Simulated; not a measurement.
# AuLuSn, r2SCAN: a self-consistent calculation at fixed positions

Program: an electronic-structure code (development build), plane waves with its own PAW datasets. The cell is a known structure type with other elements put in, then strained and with its atoms displaced. It was generated, and needn't be a real material.

## Input

Lengths are in Å, energies in eV and positions fractional. Keys for the starting density, mixing and convergence are left out.

```yaml
crystal:
  lattice:
    - [0.082947, 3.459403, 3.430225]
    - [3.320839, 0.131211, 3.381961]
    - [3.358595, 3.448896, 0.093454]
  atoms:
    - { symbol: Au, position: [0.244346, 0.260031, 0.225979] }
    - { symbol: Lu, position: [0.517716, 0.514875, 0.485098] }
    - { symbol: Sn, position: [0.984256, 0.022228, 0.981648] }
kpoints:
  mp_grid: { grid: [5, 5, 5], shift: [0.5, 0.0, 0.0] }
magnetization:
  spin_polarized: false
scf:
  occupations: { method: fermi_dirac }
  lower_state_search: "off"
hamiltonian:
  pseudopotentials: { kind: paw }
  xc: r2scan
basis:
  ecutwfc: 500
```

## Result

- Free energy: -33948.3500 eV per cell, -11316.1167 eV per atom (its zero depends on the PAW datasets)
- Energy extrapolated to zero smearing: -33948.3460 eV per cell
- Valence electrons: 58
- k-points at the start of the run: 63
- Spin: not polarised

Electrons near each atom are the smooth valence density's integral over a sphere (radii in Å: Au 1.40, Lu 1.40, Sn 1.40). The spheres may overlap, only waves up to 11 Å⁻¹ are summed, and the values aren't ionic charges.

| Atom | Electrons |
|---|---|
| Au 1 | 18.04 |
| Lu 2 | 22.83 |
| Sn 3 | 12.28 |

Long-wave Fourier components of the smooth valence density, as the integral over the cell of the density times exp(-iG·r), in electrons:

| h k l | d, Å | Re | Im |
|---|---|---|---|
| 1 1 1 | 3.983 | -11.3 | 17.2 |
| 1 0 0 | 3.853 | -8.97 | -10.9 |
| 0 0 1 | 3.840 | -7.42 | -14.6 |
| 0 1 0 | 3.783 | -10.4 | -13.4 |
| 1 0 1 | 3.385 | 14.4 | -0.82 |
| 1 1 0 | 3.357 | 13.9 | -3.74 |
| 0 1 1 | 3.296 | 14.2 | -1.34 |
| 2 1 1 | 2.435 | 30.3 | -0.67 |
| 1 1 2 | 2.405 | 30.0 | 3.47 |
| 1 2 1 | 2.367 | 29.7 | -2.83 |
| 1 0 -1 | 2.337 | 29.2 | -4.06 |
| 0 1 -1 | 2.335 | 28.9 | -6.14 |
| 1 -1 0 | 2.321 | 29.1 | 2.07 |
| 2 1 2 | 2.082 | -5.49 | -3.77 |

This state isn't known to be the ground state.
